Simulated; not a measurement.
# TmSb, PBE: a self-consistent calculation at fixed positions

Program: an electronic-structure code (development build), plane waves with its own PAW datasets. The cell is a known structure type with other elements put in, at an estimated volume. It was generated, and needn't be a real material.

## Input

Lengths are in Å, energies in eV and positions fractional. Keys for the starting density, mixing and convergence are left out.

```yaml
crystal:
  lattice:
    - [0.0, 2.993866, 2.993866]
    - [2.993866, 0.0, 2.993866]
    - [2.993866, 2.993866, 0.0]
  atoms:
    - { symbol: Tm, position: [0.0, 0.0, 0.0] }
    - { symbol: Sb, position: [0.5, 0.5, 0.5] }
kpoints:
  mp_grid: { grid: [5, 5, 5], shift: [0.0, 0.0, 0.0] }
magnetization:
  spin_polarized: false
scf:
  occupations: { method: fermi_dirac }
  lower_state_search: "off"
hamiltonian:
  pseudopotentials: { kind: paw }
  xc: pbe
basis:
  ecutwfc: 420
```

## Result

- Free energy: -19397.5882 eV per cell, -9698.7941 eV per atom (its zero depends on the PAW datasets)
- Energy extrapolated to zero smearing: -19397.4068 eV per cell
- Valence electrons: 38
- k-points at the start of the run: 10
- Spin: not polarised

Electrons near each atom are the smooth valence density's integral over a sphere (radii in Å: Tm 1.40, Sb 1.40). The spheres may overlap, only waves up to 11 Å⁻¹ are summed, and the values aren't ionic charges.

| Atom | Electrons |
|---|---|
| Tm 1 | 20.98 |
| Sb 2 | 13.34 |

Long-wave Fourier components of the smooth valence density, as its integral over the cell times exp(-iG·r), in electrons:

| h k l | d, Å | Re | Im |
|---|---|---|---|
| 0 0 1 | 3.457 | 7.00 | 0.00 |
| 0 1 0 | 3.457 | 7.00 | 0.00 |
| 1 0 0 | 3.457 | 7.00 | 0.00 |
| 1 1 1 | 3.457 | 7.00 | 0.00 |
| 0 1 1 | 2.994 | 24.6 | 0.00 |
| 1 0 1 | 2.994 | 24.6 | 0.00 |
| 1 1 0 | 2.994 | 24.6 | 0.00 |
| 0 1 -1 | 2.117 | 18.5 | 0.00 |
| 1 0 -1 | 2.117 | 18.5 | 0.00 |
| 1 1 2 | 2.117 | 18.5 | 0.00 |
| 1 2 1 | 2.117 | 18.5 | 0.00 |
| 1 -1 0 | 2.117 | 18.5 | 0.00 |
| 2 1 1 | 2.117 | 18.5 | 0.00 |
| 0 1 2 | 1.805 | 5.37 | 0.00 |

This state isn't known to be the ground state.
